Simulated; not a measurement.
# Ca2Y2N4, HSE06: a self-consistent calculation at fixed positions

Program: an electronic-structure code (development build), plane waves with its own PAW datasets. The cell is a known structure type with other elements put in, then strained and with its atoms displaced. It was generated, and needn't be a real material.

## Input

Lengths are in Å, energies in eV and positions fractional. Keys for the starting density, mixing and convergence are left out.

```yaml
crystal:
  lattice:
    - [4.266733, -0.016583, -0.014538]
    - [-0.015223, 3.918947, -0.045146]
    - [-0.027858, -0.094235, 8.204166]
  atoms:
    - { symbol: Ca, position: [0.066586, 0.983787, 0.858917] }
    - { symbol: Ca, position: [0.599803, 0.494926, 0.13867] }
    - { symbol: "Y", position: [0.062527, 0.040372, 0.396282] }
    - { symbol: "Y", position: [0.567148, 0.469729, 0.592854] }
    - { symbol: "N", position: [0.561372, 0.995863, 0.473401] }
    - { symbol: "N", position: [0.095121, 0.509891, 0.529712] }
    - { symbol: "N", position: [0.124399, 0.974286, 0.161035] }
    - { symbol: "N", position: [0.620472, 0.464545, 0.836985] }
kpoints:
  mp_grid: { grid: [3, 3, 1], shift: [0, 0, 0] }
magnetization:
  spin_polarized: false
scf:
  occupations: { method: methfessel_paxton, width: 0.0102 }
hamiltonian:
  pseudopotentials: { kind: paw }
  xc: hse06
basis:
  ecutwfc: 420
```

## Result

The hybrid ran on the mesh above. Its free energy and density were then corrected to a 4×5×3 mesh, by adding the change that a PBE run showed between the two meshes.

- Free energy: -12875.6793 eV per cell, -1609.4599 eV per atom (its zero depends on the PAW datasets)
- Valence electrons: 62
- k-points at the start of the run: 5
- Spin: not polarised

Electrons near each atom are the smooth valence density's integral over a sphere (radii in Å: Ca 1.40, Y 1.40, N 1.02). The spheres may overlap, only waves up to 11 Å⁻¹ are summed, and the values aren't ionic charges.

| Atom | Electrons |
|---|---|
| Ca 1 | 8.32 |
| Ca 2 | 8.34 |
| Y 3 | 9.66 |
| Y 4 | 9.73 |
| N 5 | 4.89 |
| N 6 | 4.88 |
| N 7 | 4.76 |
| N 8 | 4.73 |

Long-wave Fourier components of the smooth valence density, as its integral over the cell times exp(-iG·r), in electrons:

| h k l | d, Å | Re | Im |
|---|---|---|---|
| 0 0 1 | 8.202 | -8.84 | -0.32 |
| 1 0 0 | 4.267 | 0.27 | 0.59 |
| 0 0 2 | 4.101 | 6.38 | 0.04 |
| 0 1 0 | 3.918 | -0.11 | -2.44 |
| 1 0 -1 | 3.796 | 3.31 | 3.42 |
| 1 0 1 | 3.774 | -1.35 | -0.96 |
| 0 1 -1 | 3.568 | -0.09 | 7.76 |
| 0 1 1 | 3.504 | 0.59 | -3.49 |
| 1 0 -2 | 2.967 | -5.06 | -12.3 |
| 1 0 2 | 2.946 | 2.69 | 11.4 |
| 1 -1 0 | 2.897 | 16.2 | -12.2 |
| 1 1 0 | 2.875 | 18.4 | -9.33 |
| 0 1 -2 | 2.866 | -1.58 | -16.8 |
| 0 1 2 | 2.801 | 0.10 | 15.5 |

This state isn't known to be the ground state.
